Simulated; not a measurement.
# HSnBaCa, PBE0: a self-consistent calculation at fixed positions

Program: an electronic-structure code (development build), plane waves with its own PAW datasets. The cell is a known structure type with other elements put in, at an estimated volume. It was generated, and needn't be a real material.

## Input

Lengths are in Å, energies in eV and positions fractional. Keys for the starting density, mixing and convergence are left out.

```yaml
crystal:
  lattice:
    - [2.403661, 4.163257, 0.0]
    - [-2.403661, 4.163257, 0.0]
    - [0.0, 0.0, 5.446112]
  atoms:
    - { symbol: H, position: [0.6667, 0.6666, 0.964] }
    - { symbol: Sn, position: [0.3333, 0.3334, 0.4465] }
    - { symbol: Ba, position: [0.6667, 0.6666, 0.6164] }
    - { symbol: Ca, position: [0.0, 0.0, 0.0] }
kpoints:
  mp_grid: { grid: [3, 3, 2], shift: [0, 0, 0] }
magnetization:
  spin_polarized: false
scf:
  occupations: { method: fermi_dirac }
hamiltonian:
  pseudopotentials: { kind: paw }
  xc: pbe0
basis:
  ecutwfc: 420
```

## Result

The hybrid ran on the mesh above. Its free energy and density were then corrected to a 4×4×4 mesh, by adding the change that a PBE run showed between the two meshes.

- Free energy: -13812.7536 eV per cell, -3453.1884 eV per atom (its zero depends on the PAW datasets)
- Valence electrons: 35
- k-points at the start of the run: 8
- Spin: not polarised

Electrons near each atom are the smooth valence density's integral over a sphere (radii in Å: H 0.66, Sn 1.40, Ba 1.40, Ca 1.40). The spheres may overlap, only waves up to 11 Å⁻¹ are summed, and the values aren't ionic charges.

| Atom | Electrons |
|---|---|
| H 1 | 0.70 |
| Sn 2 | 12.36 |
| Ba 3 | 7.67 |
| Ca 4 | 8.25 |

Long-wave Fourier components of the smooth valence density, as its integral over the cell times exp(-iG·r), in electrons:

| h k l | d, Å | Re | Im |
|---|---|---|---|
| 0 0 1 | 5.446 | -7.41 | 0.97 |
| 0 1 0 | 4.163 | -1.47 | -3.45 |
| 1 0 0 | 4.163 | -1.47 | -3.46 |
| 1 1 0 | 4.163 | -1.47 | 3.46 |
| 0 1 1 | 3.308 | 6.18 | 5.28 |
| 0 1 -1 | 3.308 | 16.1 | 5.35 |
| 1 0 1 | 3.308 | 6.18 | 5.30 |
| 1 0 -1 | 3.308 | 16.1 | 5.37 |
| 1 1 1 | 3.308 | 16.1 | -5.37 |
| 1 1 -1 | 3.308 | 6.18 | -5.30 |
| 0 0 2 | 2.723 | 11.9 | 2.00 |
| 1 2 0 | 2.404 | 13.8 | 0.00 |
| 1 -1 0 | 2.404 | 13.8 | 0.00 |
| 2 1 0 | 2.404 | 13.8 | 0.00 |

This state isn't known to be the ground state.
